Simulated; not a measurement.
# Bi2Zn2I2Se4, r2SCAN: a self-consistent calculation at fixed positions

Program: an electronic-structure code (development build), plane waves with its own PAW datasets. The cell is a known structure type with other elements put in, then strained and with its atoms displaced. It was generated, and needn't be a real material.

## Input

Lengths are in Å, energies in eV and positions fractional. Keys for the starting density, mixing and convergence are left out.

```yaml
crystal:
  lattice:
    - [-0.051901, 4.217556, 0.008173]
    - [6.872869, -2.193333, 0.062785]
    - [0.057156, -0.021809, -10.371562]
  atoms:
    - { symbol: Bi, position: [0.278488, 0.574298, 0.305736] }
    - { symbol: Bi, position: [0.703528, 0.421819, 0.681463] }
    - { symbol: Zn, position: [0.003709, 0.007442, 0.491768] }
    - { symbol: Zn, position: [0.000183, 0.997475, 0.996486] }
    - { symbol: I, position: [0.361317, 0.726759, 0.921013] }
    - { symbol: I, position: [0.618626, 0.269772, 0.069677] }
    - { symbol: Se, position: [0.897541, 0.844413, 0.266099] }
    - { symbol: Se, position: [0.070317, 0.147341, 0.744848] }
    - { symbol: Se, position: [0.341827, 0.704572, 0.553341] }
    - { symbol: Se, position: [0.609181, 0.255967, 0.43502] }
kpoints:
  mp_grid: { grid: [5, 3, 2], shift: [0.5, 0.5, 0.5] }
magnetization:
  spin_polarized: false
scf:
  occupations: { method: fermi_dirac }
  lower_state_search: "off"
hamiltonian:
  pseudopotentials: { kind: paw }
  xc: r2scan
basis:
  ecutwfc: 500
```

## Result

- Free energy: -68446.6820 eV per cell, -6844.6682 eV per atom (its zero depends on the PAW datasets)
- Energy extrapolated to zero smearing: -68446.6819 eV per cell
- Valence electrons: 152
- k-points at the start of the run: 15
- Spin: not polarised

Electrons near each atom are the smooth valence density's integral over a sphere (radii in Å: Bi 1.40, Zn 1.40, I 1.40, Se 1.40). The spheres may overlap, only waves up to 11 Å⁻¹ are summed, and the values aren't ionic charges.

| Atom | Electrons |
|---|---|
| Bi 1 | 12.63 |
| Bi 2 | 12.59 |
| Zn 3 | 10.87 |
| Zn 4 | 10.80 |
| I 5 | 15.08 |
| I 6 | 15.08 |
| Se 7 | 14.99 |
| Se 8 | 14.92 |
| Se 9 | 14.96 |
| Se 10 | 14.94 |

Long-wave Fourier components of the smooth valence density, as its integral over the cell times exp(-iG·r), in electrons:

| h k l | d, Å | Re | Im |
|---|---|---|---|
| 0 0 1 | 10.372 | -12.6 | -0.87 |
| 0 1 0 | 6.846 | 7.42 | -0.83 |
| 0 1 -1 | 5.725 | -2.42 | 0.63 |
| 0 1 1 | 5.702 | 18.1 | -0.47 |
| 0 0 2 | 5.186 | 13.8 | 4.54 |
| 0 1 -2 | 4.142 | 24.5 | -6.05 |
| 0 1 2 | 4.125 | -0.43 | 3.72 |
| 1 -1 0 | 4.058 | 5.98 | 0.31 |
| 1 0 0 | 4.002 | 2.07 | -2.00 |
| 1 -1 -1 | 3.783 | 9.32 | 0.49 |
| 1 -1 1 | 3.776 | -6.74 | -0.78 |
| 1 0 -1 | 3.740 | -9.09 | -0.87 |
| 1 0 1 | 3.727 | 10.5 | 2.71 |
| 0 0 3 | 3.457 | 14.5 | -0.12 |

This state isn't known to be the ground state.
